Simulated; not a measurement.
# O8Ir2BaP2, r2SCAN: a self-consistent calculation at fixed positions

Program: an electronic-structure code (development build), plane waves with its own PAW datasets. The cell is a known structure type with other elements put in, then strained and with its atoms displaced. It was generated, and needn't be a real material.

## Input

Lengths are in Å, energies in eV and positions fractional. Keys for the starting density, mixing and convergence are left out.

```yaml
crystal:
  lattice:
    - [2.358739, 4.242107, -0.007649]
    - [-2.422949, 4.279179, -0.017673]
    - [0.037603, -2.864057, 7.573564]
  atoms:
    - { symbol: O, position: [0.552513, 0.231137, 0.652575] }
    - { symbol: O, position: [0.837449, 0.567709, 0.651823] }
    - { symbol: O, position: [0.234856, 0.864598, 0.65842] }
    - { symbol: O, position: [0.451498, 0.75422, 0.353039] }
    - { symbol: O, position: [0.161988, 0.456814, 0.349307] }
    - { symbol: O, position: [0.774611, 0.140278, 0.340454] }
    - { symbol: Ir, position: [0.155858, 0.176052, 0.504421] }
    - { symbol: Ir, position: [0.828012, 0.82226, 0.50161] }
    - { symbol: Ba, position: [0.996482, 0.998961, 0.003612] }
    - { symbol: P, position: [0.560744, 0.571268, 0.709088] }
    - { symbol: P, position: [0.472658, 0.394515, 0.277011] }
    - { symbol: O, position: [0.625565, 0.66258, 0.921636] }
    - { symbol: O, position: [0.358666, 0.338858, 0.084619] }
kpoints:
  mp_grid: { grid: [5, 5, 3], shift: [0.0, 0.0, 0.5] }
magnetization:
  spin_polarized: false
scf:
  occupations: { method: fermi_dirac }
  lower_state_search: "off"
hamiltonian:
  pseudopotentials: { kind: paw }
  xc: r2scan
basis:
  ecutwfc: 500
```

## Result

- Free energy: -35925.8051 eV per cell, -2763.5235 eV per atom (its zero depends on the PAW datasets)
- Energy extrapolated to zero smearing: -35925.7541 eV per cell
- Valence electrons: 102
- k-points at the start of the run: 38
- Spin: not polarised

Electrons near each atom are the smooth valence density's integral over a sphere (radii in Å: O 0.95, Ir 1.40, Ba 1.40, P 1.39). The spheres may overlap, only waves up to 11 Å⁻¹ are summed, and the values aren't ionic charges.

| Atom | Electrons |
|---|---|
| O 1 | 5.97 |
| O 2 | 6.05 |
| O 3 | 6.01 |
| O 4 | 5.95 |
| O 5 | 5.92 |
| O 6 | 6.15 |
| Ir 7 | 16.56 |
| Ir 8 | 16.65 |
| Ba 9 | 7.32 |
| P 10 | 9.19 |
| P 11 | 10.04 |
| O 12 | 5.83 |
| O 13 | 5.98 |

Long-wave Fourier components of the smooth valence density, as its integral over the cell times exp(-iG·r), in electrons:

| h k l | d, Å | Re | Im |
|---|---|---|---|
| 0 0 1 | 7.565 | -34.0 | 0.22 |
| 1 1 -1 | 4.192 | 3.43 | 1.77 |
| 0 1 0 | 4.122 | 4.29 | 0.33 |
| 1 0 0 | 4.076 | 3.18 | 0.99 |
| 1 1 0 | 3.981 | -4.81 | -0.43 |
| 0 1 -1 | 3.945 | -0.31 | -1.16 |
| 1 0 -1 | 3.891 | -4.73 | -0.73 |
| 0 0 2 | 3.783 | 19.4 | -1.51 |
| 1 1 -2 | 3.417 | -18.1 | -2.72 |
| 0 1 1 | 3.364 | -14.9 | 0.25 |
| 1 0 1 | 3.347 | -15.7 | -0.85 |
| 1 1 1 | 3.097 | 19.3 | -0.24 |
| 0 1 -2 | 3.092 | 18.5 | 1.68 |
| 1 0 -2 | 3.059 | 18.1 | 0.65 |

This state isn't known to be the ground state.
